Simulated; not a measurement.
# Fe2F2, a composed functional: a self-consistent calculation at fixed positions

Program: an electronic-structure code (development build), plane waves with its own PAW datasets. The cell is a known structure type with other elements put in, then strained and with its atoms displaced. It was generated, and needn't be a real material.

## Input

Lengths are in Å, energies in eV and positions fractional. Keys for the starting density, mixing and convergence are left out.

```yaml
crystal:
  lattice:
    - [1.646668, 2.830966, -0.010443]
    - [-1.63747, 2.825661, 0.004564]
    - [-0.024043, -0.005438, 5.251403]
  atoms:
    - { symbol: Fe, position: [0.321966, 0.305104, 0.515741], spin: 4.0 }
    - { symbol: Fe, position: [0.69824, 0.65565, 0.994291], spin: 4.0 }
    - { symbol: F, position: [0.596908, 0.785576, 0.390249] }
    - { symbol: F, position: [0.352166, 0.321199, 0.895621] }
kpoints:
  mp_grid: { grid: [6, 6, 4], shift: [0, 0, 0] }
magnetization:
  spin_polarized: true
scf:
  occupations: { method: fermi_dirac, width: 0.015 }
hamiltonian:
  pseudopotentials: { kind: paw }
  xc:
    exchange: pbe
    correlation: pbe
    exx: { coeff: 0.151, omega: 0.173 }
basis:
  ecutwfc: 420
```

## Result

- Free energy: -10571.3818 eV per cell, -2642.8455 eV per atom (its zero depends on the PAW datasets)
- Energy extrapolated to zero smearing: -10571.3816 eV per cell
- Valence electrons: 46
- k-points at the start of the run: 76
- Spin: collinear
- Total spin moment of the cell: about 6.6 μB

Electrons near each atom are the smooth valence density's integral over a sphere (radii in Å: Fe 1.40, F 0.96). The spheres may overlap, only waves up to 11 Å⁻¹ are summed, and the values aren't ionic charges. The spin moments are the program's own, from other spheres that don't overlap.

| Atom | Electrons | Spin moment, μB |
|---|---|---|
| Fe 1 | 16.42 | 2.67 |
| Fe 2 | 15.65 | 3.01 |
| F 3 | 6.93 | 0.10 |
| F 4 | 6.85 | 0.07 |

Long-wave Fourier components of the smooth valence density, as its integral over the cell times exp(-iG·r), in electrons:

| h k l | d, Å | Re | Im |
|---|---|---|---|
| 0 0 1 | 5.251 | 0.19 | 1.74 |
| 1 0 0 | 2.844 | -15.7 | -0.65 |
| 0 1 0 | 2.836 | -11.0 | -0.81 |
| 1 1 0 | 2.828 | -20.6 | 0.23 |
| 0 0 2 | 2.626 | 23.0 | 8.39 |
| 1 0 -1 | 2.510 | -2.69 | 13.4 |
| 0 1 1 | 2.503 | 1.55 | 8.54 |
| 1 1 -1 | 2.492 | 6.96 | -9.31 |
| 1 0 1 | 2.491 | 6.61 | 13.6 |
| 0 1 -1 | 2.488 | -11.1 | 13.3 |
| 1 1 1 | 2.488 | -3.18 | -9.38 |
| 1 0 -2 | 1.938 | -6.23 | 5.03 |
| 0 1 2 | 1.933 | -10.1 | -1.57 |
| 1 1 -2 | 1.926 | -12.4 | 3.36 |

This state isn't known to be the ground state.
